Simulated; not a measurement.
# Mn2Ge2Tm2, PBE: a self-consistent calculation at fixed positions

Program: an electronic-structure code (development build), plane waves with its own PAW datasets. The cell is a known structure type with other elements put in, at an estimated volume. It was generated, and needn't be a real material.

## Input

Lengths are in Å, energies in eV and positions fractional. Keys for the starting density, mixing and convergence are left out.

```yaml
crystal:
  lattice:
    - [3.91063314, 0.0, 0.0]
    - [0.0, 3.91063314, 0.0]
    - [0.0, 0.0, 7.45589341]
  atoms:
    - { symbol: Mn, position: [0.75, 0.25, 0.0], spin: 4.5 }
    - { symbol: Mn, position: [0.25, 0.75, 0.0], spin: -4.5 }
    - { symbol: Ge, position: [0.25, 0.25, 0.225], spin: 0.0 }
    - { symbol: Ge, position: [0.75, 0.75, 0.775], spin: 0.0 }
    - { symbol: Tm, position: [0.25, 0.25, 0.652], spin: 2.0 }
    - { symbol: Tm, position: [0.75, 0.75, 0.348], spin: -2.0 }
kpoints:
  mp_grid: { grid: [5, 5, 3], shift: [0.5, 0.5, 0.0] }
magnetization:
  spin_polarized: true
scf:
  occupations: { method: cold, width: 0.0333 }
hamiltonian:
  pseudopotentials: { kind: paw }
  xc: pbe
basis:
  ecutwfc: 420
```

## Result

- Free energy: -42213.2790 eV per cell, -7035.5465 eV per atom (its zero depends on the PAW datasets)
- Energy extrapolated to zero smearing: -42213.2805 eV per cell
- Valence electrons: 104
- k-points at the start of the run: 38 (the crystal's symmetry wasn't imposed)
- Spin: collinear
- Total spin moment of the cell: about 0.0 μB

Electrons near each atom are the smooth valence density's integral over a sphere (radii in Å: Mn 1.40, Ge 1.40, Tm 1.40). The spheres may overlap, only waves up to 11 Å⁻¹ are summed, and the values aren't ionic charges. The spin moments are the program's own, from other spheres that don't overlap.

| Atom | Electrons | Spin moment, μB |
|---|---|---|
| Mn 1 | 14.45 | 2.99 |
| Mn 2 | 14.45 | -2.99 |
| Ge 3 | 13.20 | 0.00 |
| Ge 4 | 13.20 | 0.01 |
| Tm 5 | 20.86 | 1.36 |
| Tm 6 | 20.86 | -1.36 |

Long-wave Fourier components of the smooth valence density, as the integral over the cell of the density times exp(-iG·r), in electrons:

| h k l | d, Å | Re | Im |
|---|---|---|---|
| 0 0 1 | 7.456 | 7.56 | 0.00 |
| 0 0 2 | 3.728 | -9.20 | 0.00 |
| 0 1 1 | 3.463 | 7.01 | 0.00 |
| 0 1 -1 | 3.463 | -7.01 | 0.00 |
| 1 0 1 | 3.463 | 6.99 | 0.00 |
| 1 0 -1 | 3.463 | -6.99 | 0.00 |
| 1 1 0 | 2.765 | -28.8 | 0.00 |
| 1 -1 0 | 2.765 | 28.8 | 0.00 |
| 0 1 2 | 2.698 | -33.4 | 0.00 |
| 0 1 -2 | 2.698 | 33.4 | 0.00 |
| 1 0 2 | 2.698 | -33.4 | 0.00 |
| 1 0 -2 | 2.698 | 33.4 | 0.00 |
| 1 1 1 | 2.593 | 32.6 | 0.00 |
| 1 1 -1 | 2.593 | 32.6 | 0.00 |

This state isn't known to be the ground state. An open f shell has many self-consistent states, and a run often ends in a higher one.
